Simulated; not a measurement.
# C2Cl5F6Si2, PBE: a self-consistent calculation at fixed positions

Program: an electronic-structure code (development build), plane waves with its own PAW datasets. The cell is a crystal's, with a point defect. It was generated, and needn't be a real material.

## Input

Lengths are in Å, energies in eV and positions fractional. Keys for the starting density, mixing and convergence are left out.

```yaml
crystal:
  lattice:
    - [6.02081, 4.938904, -0.02746]
    - [5.852906, -4.73054, 0.054805]
    - [0.286722, 0.059821, -6.413869]
  atoms:
    - { symbol: C, position: [0.342573, 0.366667, 0.239204] }
    - { symbol: C, position: [0.660969, 0.645064, 0.747237] }
    - { symbol: Cl, position: [0.32441, 0.94594, 0.184387] }
    - { symbol: Cl, position: [0.033866, 0.707181, 0.820445] }
    - { symbol: Cl, position: [0.704361, 0.042053, 0.812579] }
    - { symbol: Cl, position: [0.954924, 0.293161, 0.199316] }
    - { symbol: F, position: [0.359188, 0.39318, 0.019049] }
    - { symbol: F, position: [0.642784, 0.611395, 0.951188] }
    - { symbol: Cl, position: [0.177281, 0.170443, 0.650386] }
    - { symbol: Si, position: [0.200339, 0.205085, 0.334018] }
    - { symbol: Si, position: [0.812386, 0.812205, 0.693316] }
    - { symbol: F, position: [0.510616, 0.28149, 0.310321] }
    - { symbol: F, position: [0.680716, 0.471577, 0.681512] }
    - { symbol: F, position: [0.469972, 0.681652, 0.691012] }
    - { symbol: F, position: [0.285634, 0.520766, 0.312396] }
kpoints:
  mp_grid: { grid: [3, 3, 3], shift: [0.5, 0.0, 0.5] }
magnetization:
  spin_polarized: false
scf:
  occupations: { method: fermi_dirac }
  lower_state_search: "off"
hamiltonian:
  pseudopotentials: { kind: paw }
  xc: pbe
basis:
  ecutwfc: 420
```

## Result

- Free energy: -12021.5434 eV per cell, -801.4362 eV per atom (its zero depends on the PAW datasets)
- Energy extrapolated to zero smearing: -12021.4749 eV per cell
- Valence electrons: 93
- k-points at the start of the run: 14
- Spin: not polarised

Electrons near each atom are the smooth valence density's integral over a sphere (radii in Å: C 1.06, Cl 1.28, F 0.96, Si 1.40). The spheres may overlap, only waves up to 11 Å⁻¹ are summed, and the values aren't ionic charges.

| Atom | Electrons |
|---|---|
| C 1 | 5.51 |
| C 2 | 5.10 |
| Cl 3 | 6.18 |
| Cl 4 | 6.33 |
| Cl 5 | 6.35 |
| Cl 6 | 6.23 |
| F 7 | 6.76 |
| F 8 | 6.86 |
| Cl 9 | 6.25 |
| Si 10 | 4.08 |
| Si 11 | 4.38 |
| F 12 | 6.76 |
| F 13 | 6.85 |
| F 14 | 6.71 |
| F 15 | 6.95 |

Long-wave Fourier components of the smooth valence density, as its integral over the cell times exp(-iG·r), in electrons:

| h k l | d, Å | Re | Im |
|---|---|---|---|
| 1 0 0 | 7.620 | -17.5 | -6.01 |
| 0 1 0 | 7.369 | -18.6 | -5.52 |
| 0 0 1 | 6.414 | 6.07 | 6.01 |
| 1 1 0 | 5.929 | 0.93 | -2.59 |
| 1 0 1 | 5.008 | -24.6 | 4.07 |
| 0 1 1 | 4.869 | -24.8 | 4.55 |
| 1 -1 0 | 4.832 | 20.7 | 0.77 |
| 1 0 -1 | 4.812 | 21.7 | 1.97 |
| 0 1 -1 | 4.807 | 19.9 | 3.40 |
| 1 1 1 | 4.448 | 8.79 | 3.79 |
| 1 1 -1 | 4.266 | -12.5 | 2.18 |
| 1 -1 1 | 3.892 | 3.87 | 7.87 |
| 1 -1 -1 | 3.828 | 0.08 | -7.42 |
| 2 0 0 | 3.810 | -6.10 | -1.91 |

This state isn't known to be the ground state.
